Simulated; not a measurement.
# Ta2Se6Ag2, LDA: a self-consistent calculation at fixed positions

Program: an electronic-structure code (development build), plane waves with its own PAW datasets. The cell is a known structure type with other elements put in, then strained and with its atoms displaced. It was generated, and needn't be a real material.

## Input

Lengths are in Å, energies in eV and positions fractional. Keys for the starting density, mixing and convergence are left out.

```yaml
crystal:
  lattice:
    - [3.472331, -0.000695, -0.000456]
    - [1.737614, -7.233924, -0.005554]
    - [0.001046, -0.005871, -7.974134]
  atoms:
    - { symbol: Ta, position: [0.2389, 0.494084, 0.750097] }
    - { symbol: Ta, position: [0.674051, 0.52132, 0.241838] }
    - { symbol: Se, position: [0.936436, 0.22218, 0.778087] }
    - { symbol: Se, position: [0.169101, 0.776035, 0.233786] }
    - { symbol: Ag, position: [0.070598, 0.006835, 0.534812] }
    - { symbol: Ag, position: [0.928984, 0.009003, 0.009905] }
    - { symbol: Se, position: [0.720207, 0.685654, 0.606703] }
    - { symbol: Se, position: [0.321824, 0.343821, 0.08928] }
    - { symbol: Se, position: [0.249028, 0.34476, 0.443158] }
    - { symbol: Se, position: [0.67099, 0.638734, 0.934549] }
kpoints:
  mp_grid: { grid: [5, 3, 3], shift: [0.0, 0.5, 0.0] }
magnetization:
  spin_polarized: false
scf:
  occupations: { method: gaussian, width: 0.0121 }
  lower_state_search: "off"
hamiltonian:
  pseudopotentials: { kind: paw }
  xc: lda
basis:
  ecutwfc: 420
```

## Result

- Free energy: -66583.6111 eV per cell, -6658.3611 eV per atom (its zero depends on the PAW datasets)
- Energy extrapolated to zero smearing: -66583.6111 eV per cell
- Valence electrons: 160
- k-points at the start of the run: 23
- Spin: not polarised

Electrons near each atom are the smooth valence density's integral over a sphere (radii in Å: Ta 1.40, Se 1.40, Ag 1.40). The spheres may overlap, only waves up to 11 Å⁻¹ are summed, and the values aren't ionic charges.

| Atom | Electrons |
|---|---|
| Ta 1 | 11.53 |
| Ta 2 | 11.60 |
| Se 3 | 15.29 |
| Se 4 | 15.34 |
| Ag 5 | 17.97 |
| Ag 6 | 18.08 |
| Se 7 | 15.30 |
| Se 8 | 15.30 |
| Se 9 | 15.13 |
| Se 10 | 15.38 |

Long-wave Fourier components of the smooth valence density, as its integral over the cell times exp(-iG·r), in electrons:

| h k l | d, Å | Re | Im |
|---|---|---|---|
| 0 0 1 | 7.974 | 5.78 | 4.71 |
| 0 1 0 | 7.234 | -14.4 | -0.26 |
| 0 1 1 | 5.362 | 3.92 | 2.05 |
| 0 1 -1 | 5.354 | -9.31 | -2.89 |
| 0 0 2 | 3.987 | 13.4 | -13.3 |
| 0 2 0 | 3.617 | 1.38 | -2.89 |
| 0 1 2 | 3.494 | 31.2 | -11.6 |
| 0 1 -2 | 3.490 | 15.9 | 0.36 |
| 1 1 0 | 3.377 | 14.1 | -7.50 |
| 1 0 0 | 3.376 | 25.4 | -6.92 |
| 0 2 1 | 3.296 | 26.7 | -5.02 |
| 0 2 -1 | 3.292 | -22.0 | -6.26 |
| 1 1 1 | 3.110 | 27.1 | -0.12 |
| 1 0 -1 | 3.109 | 14.5 | 4.03 |

This state isn't known to be the ground state.
